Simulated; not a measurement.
# CsSbF6, PBEsol: a self-consistent calculation at fixed positions

Program: an electronic-structure code (development build), plane waves with its own PAW datasets. The cell is strained, with displaced atoms. It was generated, and needn't be a real material.

## Input

Lengths are in Å, energies in eV and positions fractional. Keys for the starting density, mixing and convergence are left out.

```yaml
crystal:
  lattice:
    - [3.872048, 2.227105, 2.713131]
    - [-3.909525, 2.268844, 2.732332]
    - [0.017409, -4.500583, 2.726572]
  atoms:
    - { symbol: Cs, position: [0.50966, 0.49841, 0.534142] }
    - { symbol: Sb, position: [0.011619, 0.012845, 0.002934] }
    - { symbol: F, position: [0.202459, 0.284549, 0.923168] }
    - { symbol: F, position: [0.905708, 0.189466, 0.315268] }
    - { symbol: F, position: [0.277144, 0.9127, 0.174056] }
    - { symbol: F, position: [0.796253, 0.707263, 0.079048] }
    - { symbol: F, position: [0.079712, 0.787475, 0.705524] }
    - { symbol: F, position: [0.727671, 0.097121, 0.790651] }
kpoints:
  mp_grid: { grid: [4, 4, 4], shift: [0.5, 0.5, 0.5] }
magnetization:
  spin_polarized: false
scf:
  occupations: { method: gaussian, width: 0.0234 }
  lower_state_search: "off"
hamiltonian:
  pseudopotentials: { kind: paw }
  xc: pbesol
basis:
  ecutwfc: 420
```

## Result

- Free energy: -16799.5934 eV per cell, -2099.9492 eV per atom (its zero depends on the PAW datasets)
- Energy extrapolated to zero smearing: -16799.5934 eV per cell
- Valence electrons: 66
- k-points at the start of the run: 32
- Spin: not polarised

Electrons near each atom are the smooth valence density's integral over a sphere (radii in Å: Cs 1.40, Sb 1.40, F 0.96). The spheres may overlap, only waves up to 11 Å⁻¹ are summed, and the values aren't ionic charges.

| Atom | Electrons |
|---|---|
| Cs 1 | 6.69 |
| Sb 2 | 14.80 |
| F 3 | 6.80 |
| F 4 | 6.70 |
| F 5 | 6.83 |
| F 6 | 6.70 |
| F 7 | 6.71 |
| F 8 | 6.73 |

Long-wave Fourier components of the smooth valence density, as its integral over the cell times exp(-iG·r), in electrons:

| h k l | d, Å | Re | Im |
|---|---|---|---|
| 0 1 0 | 5.224 | 17.4 | -1.06 |
| 0 0 1 | 5.206 | 17.6 | 1.79 |
| 1 0 0 | 5.174 | 18.7 | 0.14 |
| 0 1 -1 | 3.913 | 13.6 | 1.83 |
| 1 -1 0 | 3.891 | 14.2 | -0.54 |
| 1 0 -1 | 3.877 | 13.3 | -2.23 |
| 0 1 1 | 3.497 | 14.0 | -0.99 |
| 1 1 0 | 3.493 | 15.3 | -1.17 |
| 1 0 1 | 3.493 | 12.6 | -3.07 |
| 1 -1 1 | 3.124 | 12.3 | -1.72 |
| 1 1 -1 | 3.118 | 10.5 | -3.13 |
| 1 -1 -1 | 3.109 | 12.5 | -1.23 |
| 1 1 1 | 2.724 | -19.5 | -1.90 |
| 0 2 0 | 2.612 | -3.17 | -3.08 |

This state isn't known to be the ground state.
